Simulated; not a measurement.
# La6Si6Co2, PBE: a self-consistent calculation at fixed positions

Program: an electronic-structure code (development build), plane waves with its own PAW datasets. The cell is a known structure type with other elements put in, then strained and with its atoms displaced. It was generated, and needn't be a real material.

## Input

Lengths are in Å, energies in eV and positions fractional. Keys for the starting density, mixing and convergence are left out.

```yaml
crystal:
  lattice:
    - [3.970525, -0.035191, 0.006666]
    - [2.031966, -5.25589, -0.037637]
    - [-0.022538, -0.104376, -13.134969]
  atoms:
    - { symbol: La, position: [0.210213, 0.587132, 0.891806] }
    - { symbol: La, position: [0.753038, 0.400641, 0.398696] }
    - { symbol: La, position: [0.833908, 0.392796, 0.11132] }
    - { symbol: La, position: [0.204998, 0.585714, 0.609333] }
    - { symbol: Si, position: [0.908804, 0.187515, 0.882196] }
    - { symbol: Si, position: [0.171658, 0.774693, 0.389305] }
    - { symbol: Si, position: [0.120173, 0.804362, 0.113813] }
    - { symbol: Si, position: [0.869603, 0.181581, 0.619004] }
    - { symbol: La, position: [0.453011, 0.04201, 0.748116] }
    - { symbol: La, position: [0.466745, 0.013488, 0.247085] }
    - { symbol: Si, position: [0.766417, 0.455738, 0.747416] }
    - { symbol: Si, position: [0.175442, 0.585089, 0.24641] }
    - { symbol: Co, position: [0.530873, 0.992983, 0.016779] }
    - { symbol: Co, position: [0.506279, 0.003659, 0.502521] }
kpoints:
  mp_grid: { grid: [5, 4, 2], shift: [0.0, 0.0, 0.0] }
magnetization:
  spin_polarized: false
scf:
  occupations: { method: fermi_dirac }
  lower_state_search: "off"
hamiltonian:
  pseudopotentials: { kind: paw }
  xc: pbe
basis:
  ecutwfc: 420
```

## Result

- Free energy: -51568.5275 eV per cell, -3683.4662 eV per atom (its zero depends on the PAW datasets)
- Energy extrapolated to zero smearing: -51568.3274 eV per cell
- Valence electrons: 124
- k-points at the start of the run: 22
- Spin: not polarised

Electrons near each atom are the smooth valence density's integral over a sphere (radii in Å: La 1.40, Si 1.40, Co 1.39). The spheres may overlap, only waves up to 11 Å⁻¹ are summed, and the values aren't ionic charges.

| Atom | Electrons |
|---|---|
| La 1 | 8.44 |
| La 2 | 8.50 |
| La 3 | 8.48 |
| La 4 | 8.49 |
| Si 5 | 3.68 |
| Si 6 | 3.82 |
| Si 7 | 3.87 |
| Si 8 | 3.80 |
| La 9 | 8.63 |
| La 10 | 8.54 |
| Si 11 | 4.08 |
| Si 12 | 4.15 |
| Co 13 | 16.43 |
| Co 14 | 16.39 |

Long-wave Fourier components of the smooth valence density, as its integral over the cell times exp(-iG·r), in electrons:

| h k l | d, Å | Re | Im |
|---|---|---|---|
| 0 0 1 | 13.134 | -0.39 | -1.01 |
| 0 0 2 | 6.567 | 16.7 | -4.93 |
| 0 1 0 | 5.237 | 18.8 | -2.78 |
| 0 1 1 | 4.891 | 0.34 | -1.03 |
| 0 1 -1 | 4.838 | 0.96 | 2.80 |
| 0 0 3 | 4.378 | -1.98 | -4.45 |
| 0 1 2 | 4.126 | 15.5 | -2.31 |
| 0 1 -2 | 4.063 | 16.2 | 5.98 |
| 1 1 0 | 3.734 | -24.7 | 2.57 |
| 1 0 0 | 3.691 | -26.5 | -0.27 |
| 1 1 1 | 3.594 | -9.21 | 1.44 |
| 1 1 -1 | 3.590 | 5.63 | -0.37 |
| 1 0 -1 | 3.561 | -4.11 | 0.13 |
| 1 0 1 | 3.545 | 9.38 | 2.41 |

This state isn't known to be the ground state.
